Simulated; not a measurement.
# Cu2P2Na4, a composed functional: a self-consistent calculation at fixed positions

Program: an electronic-structure code (development build), plane waves with its own PAW datasets. The cell matches entry 7221368 of the Crystallography Open Database, at 0.975 times its volume per atom.

## Input

Lengths are in Å, energies in eV and positions fractional. Keys for the starting density, mixing and convergence are left out.

```yaml
crystal:
  lattice:
    - [4.298682, 3.460761, 0.0]
    - [4.298682, -3.460761, 0.0]
    - [0.0, 0.0, -5.255597]
  atoms:
    - { symbol: Cu, position: [0.5, 0.5, 0.0] }
    - { symbol: Cu, position: [0.5, 0.5, 0.5] }
    - { symbol: P, position: [0.2405, 0.7595, 0.75] }
    - { symbol: P, position: [0.7595, 0.2405, 0.25] }
    - { symbol: Na, position: [0.6861, 0.9685, 0.75] }
    - { symbol: Na, position: [0.3139, 0.0315, 0.25] }
    - { symbol: Na, position: [0.9685, 0.6861, 0.25] }
    - { symbol: Na, position: [0.0315, 0.3139, 0.75] }
kpoints:
  mp_grid: { grid: [2, 2, 2], shift: [0, 0, 0] }
magnetization:
  spin_polarized: false
scf:
  occupations: { method: fermi_dirac }
hamiltonian:
  pseudopotentials: { kind: paw }
  xc: { preset: r2scan0, exx: 0.279 }
basis:
  ecutwfc: 500
```

## Result

The hybrid ran on the mesh above. Its free energy and density were then corrected to a 4×4×4 mesh, by adding the change that an r2SCAN run showed between the two meshes.

- Free energy: -20732.7424 eV per cell, -2591.5928 eV per atom (its zero depends on the PAW datasets)
- Valence electrons: 84
- k-points at the start of the run: 6
- Spin: not polarised

Electrons near each atom are the smooth valence density's integral over a sphere (radii in Å: Cu 1.40, P 1.39, Na 1.40). The spheres may overlap, only waves up to 11 Å⁻¹ are summed, and the values aren't ionic charges.

| Atom | Electrons |
|---|---|
| Cu 1 | 18.79 |
| Cu 2 | 18.79 |
| P 3 | 4.65 |
| P 4 | 4.65 |
| Na 5 | 8.32 |
| Na 6 | 8.32 |
| Na 7 | 8.32 |
| Na 8 | 8.32 |

Long-wave Fourier components of the smooth valence density, as its integral over the cell times exp(-iG·r), in electrons:

| h k l | d, Å | Re | Im |
|---|---|---|---|
| 0 1 0 | 5.391 | -24.9 | 0.00 |
| 1 0 0 | 5.391 | -24.9 | 0.00 |
| 1 1 0 | 4.299 | 22.7 | 0.00 |
| 0 1 1 | 3.763 | 4.92 | 0.00 |
| 0 1 -1 | 3.763 | -4.92 | 0.00 |
| 1 0 1 | 3.763 | -4.92 | 0.00 |
| 1 0 -1 | 3.763 | 4.92 | 0.00 |
| 1 -1 0 | 3.461 | 20.3 | 0.00 |
| 1 -1 1 | 2.890 | -25.3 | 0.00 |
| 1 -1 -1 | 2.890 | 25.3 | 0.00 |
| 0 2 0 | 2.696 | 28.1 | 0.00 |
| 2 0 0 | 2.696 | 28.1 | 0.00 |
| 1 2 0 | 2.648 | -43.2 | 0.00 |
| 2 1 0 | 2.648 | -43.2 | 0.00 |

This state isn't known to be the ground state.
